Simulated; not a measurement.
# Se8Nd4NiCu3, PBE +U: a self-consistent calculation at fixed positions

Program: an electronic-structure code (development build), plane waves with its own PAW datasets. The cell is a crystal's, with a point defect. It was generated, and needn't be a real material.

## Input

Lengths are in Å, energies in eV and positions fractional. Keys for the starting density, mixing and convergence are left out.

```yaml
crystal:
  lattice:
    - [6.855896, 0.058209, -0.084806]
    - [0.064539, 7.755267, -0.051324]
    - [-1.014031, -0.05653, 7.102007]
  atoms:
    - { symbol: Se, position: [0.621824, 0.293106, 0.961672] }
    - { symbol: Se, position: [0.413881, 0.764081, 0.501294] }
    - { symbol: Se, position: [0.417227, 0.689466, 0.015862] }
    - { symbol: Se, position: [0.568444, 0.188206, 0.475401] }
    - { symbol: Se, position: [0.093033, 0.392648, 0.279513] }
    - { symbol: Se, position: [0.928432, 0.91161, 0.214361] }
    - { symbol: Se, position: [0.932867, 0.604357, 0.708596] }
    - { symbol: Se, position: [0.102171, 0.089261, 0.782087] }
    - { symbol: Nd, position: [0.305024, 0.019946, 0.199448], spin: 3.0 }
    - { symbol: Nd, position: [0.664702, 0.563353, 0.310338], spin: -3.0 }
    - { symbol: Nd, position: [0.686001, 0.929332, 0.79905], spin: 3.0 }
    - { symbol: Nd, position: [0.262608, 0.42632, 0.680896], spin: -3.0 }
    - { symbol: Ni, position: [0.052208, 0.667829, 0.056906], spin: 2.0 }
    - { symbol: Cu, position: [0.914987, 0.16266, 0.504323], spin: -1.0 }
    - { symbol: Cu, position: [0.886719, 0.341985, 0.924976], spin: 1.0 }
    - { symbol: Cu, position: [0.10114, 0.846553, 0.526014], spin: -1.0 }
kpoints:
  mp_grid: { grid: [3, 3, 3], shift: [0.0, 0.5, 0.0] }
magnetization:
  spin_polarized: true
scf:
  occupations: { method: fermi_dirac }
hamiltonian:
  pseudopotentials: { kind: paw }
  xc: pbe
  hubbard:
    projectors: all-electron-ortho-atomic
    sites:
      - { species: Cu, l: d, u_eff: 4.01 }
      - { species: Nd, l: f, u_eff: 5.54 }
      - { species: Ni, l: d, u_eff: 6.0 }
basis:
  ecutwfc: 420
```

## Result

- Free energy: -98802.6206 eV per cell, -6175.1638 eV per atom (its zero depends on the PAW datasets)
- Energy extrapolated to zero smearing: -98802.6177 eV per cell
- Valence electrons: 259
- k-points at the start of the run: 14
- Spin: collinear

Electrons near each atom are the smooth valence density's integral over a sphere (radii in Å: Se 1.40, Nd 1.40, Ni 1.38, Cu 1.40). The spheres may overlap, only waves up to 11 Å⁻¹ are summed, and the values aren't ionic charges. The spin moments are the program's own, from other spheres that don't overlap.

| Atom | Electrons | Spin moment, μB |
|---|---|---|
| Se 1 | 15.63 | 0.00 |
| Se 2 | 15.27 | 0.00 |
| Se 3 | 15.15 | 0.00 |
| Se 4 | 15.14 | -0.01 |
| Se 5 | 15.00 | 0.01 |
| Se 6 | 15.17 | -0.01 |
| Se 7 | 15.20 | 0.01 |
| Se 8 | 15.16 | 0.00 |
| Nd 9 | 11.44 | 2.98 |
| Nd 10 | 11.42 | -2.98 |
| Nd 11 | 11.35 | 3.02 |
| Nd 12 | 11.45 | -2.97 |
| Ni 13 | 17.38 | 0.94 |
| Cu 14 | 18.58 | 0.00 |
| Cu 15 | 19.08 | 0.00 |
| Cu 16 | 18.64 | 0.00 |

Long-wave Fourier components of the smooth valence density, as its integral over the cell times exp(-iG·r), in electrons:

| h k l | d, Å | Re | Im |
|---|---|---|---|
| 0 1 0 | 7.754 | 1.62 | 2.25 |
| 0 0 1 | 7.088 | -6.45 | 5.10 |
| 1 0 0 | 6.774 | 45.3 | -0.17 |
| 1 0 -1 | 5.322 | 7.05 | 3.92 |
| 0 1 -1 | 5.266 | -38.6 | 1.99 |
| 0 1 1 | 5.198 | -14.4 | -0.43 |
| 1 1 0 | 5.139 | 30.7 | -6.03 |
| 1 -1 0 | 5.065 | -27.3 | -1.41 |
| 1 0 1 | 4.561 | -7.30 | 17.3 |
| 1 1 -1 | 4.433 | -10.3 | -0.04 |
| 1 -1 -1 | 4.345 | -5.59 | -1.72 |
| 1 1 1 | 3.933 | -7.84 | -3.65 |
| 1 -1 1 | 3.929 | -18.2 | -12.0 |
| 0 2 0 | 3.877 | -27.0 | -1.05 |

This state isn't known to be the ground state. An open f shell has many self-consistent states, and a run often ends in a higher one.
